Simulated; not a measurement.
# F6CrHg, r2SCAN: a self-consistent calculation at fixed positions

Program: an electronic-structure code (development build), plane waves with its own PAW datasets. The cell is disordered. It was generated, and needn't be a real material.

## Input

Lengths are in Å, energies in eV and positions fractional. Keys for the starting density, mixing and convergence are left out.

```yaml
crystal:
  lattice:
    - [4.822226, 0.219882, 0.773935]
    - [0.527153, 4.778075, -0.755344]
    - [-0.605157, 0.401164, 5.197565]
  atoms:
    - { symbol: F, position: [0.550588, 0.633138, 0.88978] }
    - { symbol: F, position: [0.114943, 0.818007, 0.222809] }
    - { symbol: F, position: [0.238569, 0.372426, 0.057057] }
    - { symbol: F, position: [0.299767, 0.980661, 0.805874] }
    - { symbol: F, position: [0.496581, 0.577114, 0.487802] }
    - { symbol: F, position: [0.897609, 0.910435, 0.880571] }
    - { symbol: Cr, position: [0.014345, 0.410162, 0.597247] }
    - { symbol: Hg, position: [0.580729, 0.041173, 0.306275] }
kpoints:
  mp_grid: { grid: [4, 4, 4], shift: [0.0, 0.0, 0.0] }
magnetization:
  spin_polarized: false
scf:
  occupations: { method: fermi_dirac }
  lower_state_search: "off"
hamiltonian:
  pseudopotentials: { kind: paw }
  xc: r2scan
basis:
  ecutwfc: 500
```

## Result

- Free energy: -22051.5628 eV per cell, -2756.4453 eV per atom (its zero depends on the PAW datasets)
- Energy extrapolated to zero smearing: -22051.3825 eV per cell
- Valence electrons: 76
- k-points at the start of the run: 36
- Spin: not polarised

Electrons near each atom are the smooth valence density's integral over a sphere (radii in Å: F 0.96, Cr 1.40, Hg 1.40). The spheres may overlap, only waves up to 11 Å⁻¹ are summed, and the values aren't ionic charges.

| Atom | Electrons |
|---|---|
| F 1 | 6.47 |
| F 2 | 6.52 |
| F 3 | 6.50 |
| F 4 | 6.47 |
| F 5 | 6.58 |
| F 6 | 6.50 |
| Cr 7 | 12.11 |
| Hg 8 | 18.09 |

Long-wave Fourier components of the smooth valence density, as its integral over the cell times exp(-iG·r), in electrons:

| h k l | d, Å | Re | Im |
|---|---|---|---|
| 0 0 1 | 5.217 | -2.50 | -3.53 |
| 1 0 0 | 4.841 | -7.02 | -4.19 |
| 0 1 0 | 4.804 | 6.08 | 3.02 |
| 0 1 -1 | 3.720 | 8.54 | 17.9 |
| 1 1 0 | 3.659 | -9.58 | 3.19 |
| 1 0 1 | 3.658 | 4.38 | 5.65 |
| 1 0 -1 | 3.449 | -0.87 | -16.3 |
| 0 1 1 | 3.373 | 4.66 | -5.79 |
| 1 -1 0 | 3.206 | -5.00 | 8.61 |
| 1 1 -1 | 3.039 | -14.0 | 2.94 |
| 1 1 1 | 2.954 | 22.7 | 6.10 |
| 1 -1 1 | 2.868 | 13.6 | 6.70 |
| 1 -1 -1 | 2.613 | 15.1 | -14.5 |
| 0 0 2 | 2.609 | -4.00 | 8.13 |

This state isn't known to be the ground state.
